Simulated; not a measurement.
# Rh3Eu, a composed functional: a self-consistent calculation at fixed positions

Program: an electronic-structure code (development build), plane waves with its own PAW datasets. The cell is a known structure type with other elements put in, then strained and with its atoms displaced. It was generated, and needn't be a real material.

## Input

Lengths are in Å, energies in eV and positions fractional. Keys for the starting density, mixing and convergence are left out.

```yaml
crystal:
  lattice:
    - [4.093939, 0.160698, 0.058781]
    - [0.160698, 4.172379, 0.052678]
    - [0.058781, 0.052678, 4.112148]
  atoms:
    - { symbol: Rh, position: [0.981402, 0.565179, 0.464111] }
    - { symbol: Rh, position: [0.493055, 0.954636, 0.455794] }
    - { symbol: Rh, position: [0.529635, 0.497479, 0.040365] }
    - { symbol: Eu, position: [0.005513, 0.975568, 0.974183] }
kpoints:
  mp_grid: { grid: [5, 4, 5], shift: [0.5, 0.0, 0.5] }
magnetization:
  spin_polarized: false
scf:
  occupations: { method: fermi_dirac, width: 0.0167 }
  lower_state_search: "off"
hamiltonian:
  pseudopotentials: { kind: paw }
  xc: { exchange: rpbe, correlation: vwn5 }
basis:
  ecutwfc: 420
```

## Result

- Free energy: -28228.1900 eV per cell, -7057.0475 eV per atom (its zero depends on the PAW datasets)
- Energy extrapolated to zero smearing: -28228.1853 eV per cell
- Valence electrons: 68
- k-points at the start of the run: 51
- Spin: not polarised

Electrons near each atom are the smooth valence density's integral over a sphere (radii in Å: Rh 1.40, Eu 1.40). The spheres may overlap, only waves up to 11 Å⁻¹ are summed, and the values aren't ionic charges.

| Atom | Electrons |
|---|---|
| Rh 1 | 16.39 |
| Rh 2 | 16.36 |
| Rh 3 | 16.31 |
| Eu 4 | 15.08 |

Long-wave Fourier components of the smooth valence density, as its integral over the cell times exp(-iG·r), in electrons:

| h k l | d, Å | Re | Im |
|---|---|---|---|
| 0 1 0 | 4.162 | -0.59 | 10.7 |
| 0 0 1 | 4.110 | -0.75 | -7.92 |
| 1 0 0 | 4.084 | -0.88 | 2.98 |
| 1 1 0 | 3.034 | -0.28 | -1.03 |
| 0 1 1 | 2.960 | 0.17 | -2.16 |
| 1 0 1 | 2.937 | -0.12 | 5.49 |
| 0 1 -1 | 2.890 | -2.78 | -9.10 |
| 1 0 -1 | 2.858 | -1.49 | -3.76 |
| 1 -1 0 | 2.809 | 0.18 | -6.45 |
| 1 1 1 | 2.486 | 32.0 | 2.99 |
| 1 1 -1 | 2.398 | 32.1 | -3.45 |
| 1 -1 1 | 2.322 | 28.9 | 2.15 |
| 1 -1 -1 | 2.316 | 30.0 | -3.70 |
| 0 2 0 | 2.081 | 23.8 | 0.81 |

This state isn't known to be the ground state.
